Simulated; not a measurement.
# KTbS2, PBE: a self-consistent calculation at fixed positions

Program: an electronic-structure code (development build), plane waves with its own PAW datasets. The cell is strained, with displaced atoms. It was generated, and needn't be a real material.

## Input

Lengths are in Å, energies in eV and positions fractional. Keys for the starting density, mixing and convergence are left out.

```yaml
crystal:
  lattice:
    - [4.135186, -0.013747, -0.019882]
    - [-2.079498, 3.610119, -0.039696]
    - [-2.107354, 1.104775, 7.307693]
  atoms:
    - { symbol: K, position: [0.007877, 0.012117, 0.00096] }
    - { symbol: Tb, position: [0.514873, 0.507264, 0.500956] }
    - { symbol: S, position: [0.22615, 0.744313, 0.709556] }
    - { symbol: S, position: [0.781088, 0.239724, 0.294482] }
kpoints:
  mp_grid: { grid: [5, 5, 3], shift: [0.0, 0.0, 0.0] }
magnetization:
  spin_polarized: false
scf:
  occupations: { method: fermi_dirac }
  lower_state_search: "off"
hamiltonian:
  pseudopotentials: { kind: paw }
  xc: pbe
basis:
  ecutwfc: 420
```

## Result

- Free energy: -13287.5654 eV per cell, -3321.8914 eV per atom (its zero depends on the PAW datasets)
- Energy extrapolated to zero smearing: -13287.1552 eV per cell
- Valence electrons: 40
- k-points at the start of the run: 38
- Spin: not polarised

Electrons near each atom are the smooth valence density's integral over a sphere (radii in Å: K 1.40, Tb 1.40, S 1.32). The spheres may overlap, only waves up to 11 Å⁻¹ are summed, and the values aren't ionic charges.

| Atom | Electrons |
|---|---|
| K 1 | 7.85 |
| Tb 2 | 16.76 |
| S 3 | 5.32 |
| S 4 | 5.32 |

Long-wave Fourier components of the smooth valence density, as its integral over the cell times exp(-iG·r), in electrons:

| h k l | d, Å | Re | Im |
|---|---|---|---|
| 0 0 1 | 7.312 | -12.0 | 0.09 |
| 0 0 2 | 3.656 | 13.0 | -0.07 |
| 0 1 0 | 3.571 | -7.11 | 0.16 |
| 1 -1 -1 | 3.546 | -6.61 | 0.70 |
| 1 0 0 | 3.517 | -5.89 | 0.90 |
| 1 -1 0 | 3.423 | 11.9 | 0.02 |
| 1 0 -1 | 3.422 | 11.7 | -1.29 |
| 0 1 1 | 3.394 | 11.9 | -1.36 |
| 0 1 -1 | 3.050 | 22.2 | -0.49 |
| 1 -1 -2 | 3.000 | 21.7 | -0.46 |
| 1 0 1 | 2.965 | 21.2 | -1.58 |
| 1 0 -2 | 2.803 | -4.58 | 0.73 |
| 1 -1 1 | 2.789 | -4.20 | 0.51 |
| 0 1 2 | 2.747 | -3.95 | 0.28 |

This state isn't known to be the ground state.
